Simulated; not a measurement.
# Ge2Os2Cu2, a composed functional: a self-consistent calculation at fixed positions

Program: an electronic-structure code (development build), plane waves with its own PAW datasets. The cell is a known structure type with other elements put in, at an estimated volume. It was generated, and needn't be a real material.

## Input

Lengths are in Å, energies in eV and positions fractional. Keys for the starting density, mixing and convergence are left out.

```yaml
crystal:
  lattice:
    - [3.838267, 0.0, 0.0]
    - [-1.919133, 3.324037, 0.0]
    - [0.0, 0.0, 6.658938]
  atoms:
    - { symbol: Ge, position: [0.3333, 0.6667, 0.75] }
    - { symbol: Ge, position: [0.6666, 0.3333, 0.25] }
    - { symbol: Os, position: [0.0, 0.0, 0.0] }
    - { symbol: Os, position: [0.0, 0.0, 0.5] }
    - { symbol: Cu, position: [0.3333, 0.6667, 0.25] }
    - { symbol: Cu, position: [0.6666, 0.3333, 0.75] }
kpoints:
  mp_grid: { grid: [5, 5, 3], shift: [0.0, 0.0, 0.5] }
magnetization:
  spin_polarized: false
scf:
  occupations: { method: fermi_dirac }
  lower_state_search: "off"
hamiltonian:
  pseudopotentials: { kind: paw }
  xc: { exchange: rpbe, correlation: lyp }
basis:
  ecutwfc: 420
```

## Result

- Free energy: -44626.0220 eV per cell, -7437.6703 eV per atom (its zero depends on the PAW datasets)
- Energy extrapolated to zero smearing: -44625.9425 eV per cell
- Valence electrons: 98
- k-points at the start of the run: 18
- Spin: not polarised

Electrons near each atom are the smooth valence density's integral over a sphere (radii in Å: Ge 1.40, Os 1.40, Cu 1.40). The spheres may overlap, only waves up to 11 Å⁻¹ are summed, and the values aren't ionic charges.

| Atom | Electrons |
|---|---|
| Ge 1 | 13.45 |
| Ge 2 | 13.45 |
| Os 3 | 14.76 |
| Os 4 | 14.76 |
| Cu 5 | 19.18 |
| Cu 6 | 19.18 |

Long-wave Fourier components of the smooth valence density, as its integral over the cell times exp(-iG·r), in electrons:

| h k l | d, Å | Re | Im |
|---|---|---|---|
| 0 0 2 | 3.329 | -30.6 | 0.00 |
| 0 1 0 | 3.324 | -5.41 | 0.00 |
| 1 0 0 | 3.324 | -5.42 | -0.01 |
| 1 -1 0 | 3.324 | -5.42 | -0.01 |
| 0 1 1 | 2.974 | 8.49 | 0.00 |
| 0 1 -1 | 2.974 | -8.49 | 0.00 |
| 1 0 1 | 2.974 | -8.48 | 0.00 |
| 1 0 -1 | 2.974 | 8.48 | 0.00 |
| 1 -1 1 | 2.974 | 8.48 | 0.00 |
| 1 -1 -1 | 2.974 | -8.48 | 0.00 |
| 0 1 2 | 2.352 | 34.5 | 0.00 |
| 0 1 -2 | 2.352 | 34.5 | 0.00 |
| 1 0 2 | 2.352 | 34.5 | 0.01 |
| 1 0 -2 | 2.352 | 34.5 | 0.01 |

This state isn't known to be the ground state.
